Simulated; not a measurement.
# Be4Sb12, r2SCAN: a self-consistent calculation at fixed positions

Program: an electronic-structure code (development build), plane waves with its own PAW datasets. The cell is a known structure type with other elements put in, then strained and with its atoms displaced. It was generated, and needn't be a real material.

## Input

Lengths are in Å, energies in eV and positions fractional. Keys for the starting density, mixing and convergence are left out.

```yaml
crystal:
  lattice:
    - [-4.466796, 4.36462, 4.529504]
    - [4.340499, -4.407536, 4.446123]
    - [4.554282, 4.495022, -4.57242]
  atoms:
    - { symbol: Be, position: [0.475484, 0.453127, 0.537988] }
    - { symbol: Be, position: [0.044151, 0.037577, 0.505945] }
    - { symbol: Be, position: [0.528989, 0.006394, 0.030462] }
    - { symbol: Be, position: [0.01291, 0.491891, 0.989433] }
    - { symbol: Sb, position: [0.502253, 0.152226, 0.342004] }
    - { symbol: Sb, position: [0.826549, 0.144055, 0.675452] }
    - { symbol: Sb, position: [0.495768, 0.843933, 0.639814] }
    - { symbol: Sb, position: [0.17221, 0.846055, 0.324656] }
    - { symbol: Sb, position: [0.331463, 0.528655, 0.152807] }
    - { symbol: Sb, position: [0.62494, 0.845556, 0.167218] }
    - { symbol: Sb, position: [0.696232, 0.535588, 0.86916] }
    - { symbol: Sb, position: [0.354253, 0.189291, 0.869585] }
    - { symbol: Sb, position: [0.124097, 0.325044, 0.448371] }
    - { symbol: Sb, position: [0.191436, 0.664724, 0.874613] }
    - { symbol: Sb, position: [0.838149, 0.64272, 0.472314] }
    - { symbol: Sb, position: [0.848612, 0.348492, 0.180405] }
kpoints:
  mp_grid: { grid: [3, 3, 3], shift: [0.5, 0.5, 0.5] }
magnetization:
  spin_polarized: false
scf:
  occupations: { method: fermi_dirac }
  lower_state_search: "off"
hamiltonian:
  pseudopotentials: { kind: paw }
  xc: r2scan
basis:
  ecutwfc: 500
```

## Result

- Free energy: -78353.4496 eV per cell, -4897.0906 eV per atom (its zero depends on the PAW datasets)
- Energy extrapolated to zero smearing: -78353.3602 eV per cell
- Valence electrons: 188
- k-points at the start of the run: 14
- Spin: not polarised

Electrons near each atom are the smooth valence density's integral over a sphere (radii in Å: Be 1.31, Sb 1.40). The spheres may overlap, only waves up to 11 Å⁻¹ are summed, and the values aren't ionic charges.

| Atom | Electrons |
|---|---|
| Be 1 | 2.08 |
| Be 2 | 2.03 |
| Be 3 | 2.50 |
| Be 4 | 2.54 |
| Sb 5 | 13.27 |
| Sb 6 | 13.22 |
| Sb 7 | 13.18 |
| Sb 8 | 13.25 |
| Sb 9 | 13.35 |
| Sb 10 | 13.43 |
| Sb 11 | 13.20 |
| Sb 12 | 13.12 |
| Sb 13 | 13.39 |
| Sb 14 | 13.29 |
| Sb 15 | 13.13 |
| Sb 16 | 13.39 |

Long-wave Fourier components of the smooth valence density, as its integral over the cell times exp(-iG·r), in electrons:

| h k l | d, Å | Re | Im |
|---|---|---|---|
| 1 0 -1 | 6.406 | -10.1 | -3.48 |
| 0 0 1 | 6.337 | -6.00 | -12.4 |
| 0 1 -1 | 6.333 | -19.1 | 1.16 |
| 1 0 0 | 6.275 | -13.3 | -0.41 |
| 0 1 0 | 6.229 | -11.3 | 2.73 |
| 1 -1 0 | 6.215 | -23.7 | 5.66 |
| 1 1 -1 | 4.486 | 6.72 | 1.14 |
| 1 -1 -1 | 4.445 | -0.76 | -6.35 |
| 1 -1 1 | 4.429 | -0.87 | 5.52 |
| 1 1 -2 | 3.708 | -11.7 | 11.0 |
| 1 0 -2 | 3.698 | -14.3 | -12.3 |
| 0 1 -2 | 3.679 | -21.9 | 10.3 |
| 2 0 -1 | 3.661 | -11.3 | 7.53 |
| 2 -1 -1 | 3.637 | -4.39 | 3.43 |

This state isn't known to be the ground state.
